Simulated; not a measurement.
# La2Pt4, r2SCAN: a self-consistent calculation at fixed positions

Program: an electronic-structure code (development build), plane waves with its own PAW datasets. The cell is strained, with displaced atoms. It was generated, and needn't be a real material.

## Input

Lengths are in Å, energies in eV and positions fractional. Keys for the starting density, mixing and convergence are left out.

```yaml
crystal:
  lattice:
    - [0.030224, 3.874557, 4.013579]
    - [4.004485, 0.024695, 4.019108]
    - [4.054665, 3.930266, -0.025486]
  atoms:
    - { symbol: La, position: [0.998382, 0.000774, 0.008771] }
    - { symbol: La, position: [0.22639, 0.247526, 0.261761] }
    - { symbol: Pt, position: [0.618053, 0.645966, 0.604184] }
    - { symbol: Pt, position: [0.132628, 0.6293, 0.611668] }
    - { symbol: Pt, position: [0.636975, 0.619892, 0.113913] }
    - { symbol: Pt, position: [0.62322, 0.120305, 0.622883] }
kpoints:
  mp_grid: { grid: [4, 4, 4], shift: [0.0, 0.5, 0.5] }
magnetization:
  spin_polarized: false
scf:
  occupations: { method: fermi_dirac }
  lower_state_search: "off"
hamiltonian:
  pseudopotentials: { kind: paw }
  xc: r2scan
basis:
  ecutwfc: 500
```

## Result

- Free energy: -62683.2317 eV per cell, -10447.2053 eV per atom (its zero depends on the PAW datasets)
- Energy extrapolated to zero smearing: -62683.1960 eV per cell
- Valence electrons: 94
- k-points at the start of the run: 32
- Spin: not polarised

Electrons near each atom are the smooth valence density's integral over a sphere (radii in Å: La 1.40, Pt 1.40). The spheres may overlap, only waves up to 11 Å⁻¹ are summed, and the values aren't ionic charges.

| Atom | Electrons |
|---|---|
| La 1 | 8.21 |
| La 2 | 8.22 |
| Pt 3 | 17.00 |
| Pt 4 | 17.01 |
| Pt 5 | 16.99 |
| Pt 6 | 17.01 |

Long-wave Fourier components of the smooth valence density, as its integral over the cell times exp(-iG·r), in electrons:

| h k l | d, Å | Re | Im |
|---|---|---|---|
| 0 0 1 | 4.643 | -15.7 | 11.6 |
| 1 1 1 | 4.603 | -13.8 | -14.5 |
| 0 1 0 | 4.564 | -11.8 | 15.1 |
| 1 0 0 | 4.555 | -12.8 | 13.4 |
| 1 1 0 | 4.029 | -1.24 | -0.94 |
| 0 1 1 | 4.014 | -1.21 | -0.07 |
| 1 0 1 | 3.889 | 2.25 | -0.49 |
| 1 0 -1 | 2.850 | 7.15 | 3.00 |
| 1 2 1 | 2.837 | 7.03 | 0.68 |
| 1 1 2 | 2.822 | 7.04 | -1.46 |
| 0 1 -1 | 2.809 | 6.44 | -3.07 |
| 2 1 1 | 2.788 | 6.67 | 0.35 |
| 1 -1 0 | 2.765 | 6.42 | 1.55 |
| 1 1 -1 | 2.434 | 15.3 | -14.8 |

This state isn't known to be the ground state.
